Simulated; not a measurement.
# Te2Th2, PBE0: a self-consistent calculation at fixed positions

Program: an electronic-structure code (development build), plane waves with its own PAW datasets. The cell is a known structure type with other elements put in, at an estimated volume. It was generated, and needn't be a real material.

## Input

Lengths are in Å, energies in eV and positions fractional. Keys for the starting density, mixing and convergence are left out.

```yaml
crystal:
  lattice:
    - [4.884869, 0.0, 0.0]
    - [2.442435, -6.058592, 0.0]
    - [0.0, 0.0, -4.437217]
  atoms:
    - { symbol: Te, position: [0.0745, 0.851, 0.75] }
    - { symbol: Te, position: [0.9255, 0.149, 0.25] }
    - { symbol: Th, position: [0.359, 0.282, 0.75] }
    - { symbol: Th, position: [0.641, 0.718, 0.25] }
kpoints:
  mp_grid: { grid: [3, 2, 3], shift: [0, 0, 0] }
magnetization:
  spin_polarized: false
scf:
  occupations: { method: gaussian, width: 0.2294 }
hamiltonian:
  pseudopotentials: { kind: paw }
  xc: pbe0
basis:
  ecutwfc: 420
```

## Result

The hybrid ran on the mesh above. Its free energy and density were then corrected to a 4×3×4 mesh, by adding the change that a PBE run showed between the two meshes.

- Free energy: -40433.4674 eV per cell, -10108.3669 eV per atom (its zero depends on the PAW datasets)
- Valence electrons: 56
- k-points at the start of the run: 8
- Spin: not polarised

Electrons near each atom are the smooth valence density's integral over a sphere (radii in Å: Te 1.40, Th 1.40). The spheres may overlap, only waves up to 11 Å⁻¹ are summed, and the values aren't ionic charges.

| Atom | Electrons |
|---|---|
| Te 1 | 14.22 |
| Te 2 | 14.22 |
| Th 3 | 8.36 |
| Th 4 | 8.36 |

Long-wave Fourier components of the smooth valence density, as its integral over the cell times exp(-iG·r), in electrons:

| h k l | d, Å | Re | Im |
|---|---|---|---|
| 0 1 0 | 6.059 | 12.7 | 0.00 |
| 1 0 0 | 4.531 | 13.3 | 0.00 |
| 1 1 0 | 4.531 | 13.3 | 0.00 |
| 0 1 1 | 3.580 | -7.47 | 0.00 |
| 0 1 -1 | 3.580 | 7.47 | 0.00 |
| 1 0 1 | 3.170 | 15.1 | 0.00 |
| 1 0 -1 | 3.170 | -15.1 | 0.00 |
| 1 1 1 | 3.170 | -15.1 | 0.00 |
| 1 1 -1 | 3.170 | 15.1 | 0.00 |
| 1 2 0 | 3.113 | 10.1 | 0.00 |
| 1 -1 0 | 3.113 | 10.1 | 0.00 |
| 0 2 0 | 3.029 | -12.4 | 0.00 |
| 1 2 1 | 2.548 | -18.2 | 0.00 |
| 1 2 -1 | 2.548 | 18.2 | 0.00 |

This state isn't known to be the ground state.
